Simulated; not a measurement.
# BeO, HSE06: a self-consistent calculation at fixed positions

Program: an electronic-structure code (development build), plane waves with its own PAW datasets. The cell is a known structure type with other elements put in, then strained and with its atoms displaced. It was generated, and needn't be a real material.

## Input

Lengths are in Å, energies in eV and positions fractional. Keys for the starting density, mixing and convergence are left out.

```yaml
crystal:
  lattice:
    - [-0.015335, 2.007564, 1.998006]
    - [1.987571, -7.0e-05, 1.98274]
    - [1.950848, 1.955576, 0.036653]
  atoms:
    - { symbol: Be, position: [0.990297, 0.000751, 0.001645] }
    - { symbol: O, position: [0.241681, 0.259966, 0.24762] }
kpoints:
  mp_grid: { grid: [5, 5, 6], shift: [0, 0, 0] }
magnetization:
  spin_polarized: false
scf:
  occupations: { method: cold, width: 0.0117 }
hamiltonian:
  pseudopotentials: { kind: paw }
  xc: hse06
basis:
  ecutwfc: 420
```

## Result

The hybrid ran on the mesh above. Its free energy and density were then corrected to a 8×8×8 mesh, by adding the change that a PBE run showed between the two meshes.

- Free energy: -663.0985 eV per cell, -331.5492 eV per atom (its zero depends on the PAW datasets)
- Valence electrons: 8
- k-points at the start of the run: 76
- Spin: not polarised

Electrons near each atom are the smooth valence density's integral over a sphere (radii in Å: Be 1.31, O 0.95). The spheres may overlap, only waves up to 11 Å⁻¹ are summed, and the values aren't ionic charges.

| Atom | Electrons |
|---|---|
| Be 1 | 3.63 |
| O 2 | 5.88 |

Long-wave Fourier components of the smooth valence density, as the integral over the cell of the density times exp(-iG·r), in electrons:

| h k l | d, Å | Re | Im |
|---|---|---|---|
| 1 0 0 | 2.314 | 0.40 | -3.69 |
| 1 1 1 | 2.291 | 0.17 | 3.67 |
| 0 1 0 | 2.291 | -0.04 | -3.66 |
| 0 0 1 | 2.234 | 0.22 | -3.55 |
| 1 0 1 | 1.981 | -2.92 | -0.20 |
| 0 1 1 | 1.976 | -2.92 | 0.15 |
| 1 1 0 | 1.971 | -2.91 | 0.03 |
| 1 -1 0 | 1.418 | 1.50 | 0.17 |
| 2 1 1 | 1.416 | 1.51 | 0.08 |
| 1 2 1 | 1.404 | 1.47 | -0.09 |
| 1 0 -1 | 1.388 | 1.42 | 0.05 |
| 1 1 2 | 1.381 | 1.40 | 0.03 |
| 0 1 -1 | 1.379 | 1.39 | -0.11 |
| 2 0 1 | 1.210 | -0.18 | 0.95 |

This state isn't known to be the ground state.
